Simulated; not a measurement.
# F2Bi2Sn2, BLYP: a self-consistent calculation at fixed positions

Program: an electronic-structure code (development build), plane waves with its own PAW datasets. The cell is a known structure type with other elements put in, at an estimated volume. It was generated, and needn't be a real material.

## Input

Lengths are in Å, energies in eV and positions fractional. Keys for the starting density, mixing and convergence are left out.

```yaml
crystal:
  lattice:
    - [2.294954, 3.974976, 0.0]
    - [-2.294954, 3.974976, 0.0]
    - [0.0, 0.0, 7.188432]
  atoms:
    - { symbol: F, position: [0.0, 0.0, 0.0] }
    - { symbol: F, position: [0.0, 0.0, 0.5] }
    - { symbol: Bi, position: [0.3333, 0.3334, 0.6907] }
    - { symbol: Bi, position: [0.6666, 0.6667, 0.1907] }
    - { symbol: Sn, position: [0.3333, 0.3334, 0.2802] }
    - { symbol: Sn, position: [0.6666, 0.6667, 0.7802] }
kpoints:
  mp_grid: { grid: [5, 5, 3], shift: [0.0, 0.0, 0.5] }
magnetization:
  spin_polarized: false
scf:
  occupations: { method: fermi_dirac }
  lower_state_search: "off"
hamiltonian:
  pseudopotentials: { kind: paw }
  xc: blyp
basis:
  ecutwfc: 420
```

## Result

- Free energy: -38551.0889 eV per cell, -6425.1815 eV per atom (its zero depends on the PAW datasets)
- Energy extrapolated to zero smearing: -38551.0776 eV per cell
- Valence electrons: 72
- k-points at the start of the run: 24
- Spin: not polarised

Electrons near each atom are the smooth valence density's integral over a sphere (radii in Å: F 0.96, Bi 1.40, Sn 1.40). The spheres may overlap, only waves up to 11 Å⁻¹ are summed, and the values aren't ionic charges.

| Atom | Electrons |
|---|---|
| F 1 | 6.64 |
| F 2 | 6.64 |
| Bi 3 | 13.01 |
| Bi 4 | 13.01 |
| Sn 5 | 12.36 |
| Sn 6 | 12.36 |

Long-wave Fourier components of the smooth valence density, as its integral over the cell times exp(-iG·r), in electrons:

| h k l | d, Å | Re | Im |
|---|---|---|---|
| 0 1 0 | 3.975 | -7.57 | 0.01 |
| 1 0 0 | 3.975 | -7.57 | -0.01 |
| 1 1 0 | 3.975 | -7.56 | 0.00 |
| 0 0 2 | 3.594 | -19.0 | -5.75 |
| 0 1 1 | 3.479 | -0.83 | 8.79 |
| 0 1 -1 | 3.479 | 0.83 | 8.79 |
| 1 0 1 | 3.479 | -0.83 | 8.79 |
| 1 0 -1 | 3.479 | 0.83 | 8.79 |
| 1 1 1 | 3.479 | 0.83 | -8.80 |
| 1 1 -1 | 3.479 | -0.83 | -8.80 |
| 0 1 2 | 2.666 | 22.2 | 1.96 |
| 0 1 -2 | 2.666 | 22.2 | -1.97 |
| 1 0 2 | 2.666 | 22.2 | 1.97 |
| 1 0 -2 | 2.666 | 22.2 | -1.96 |

This state isn't known to be the ground state.
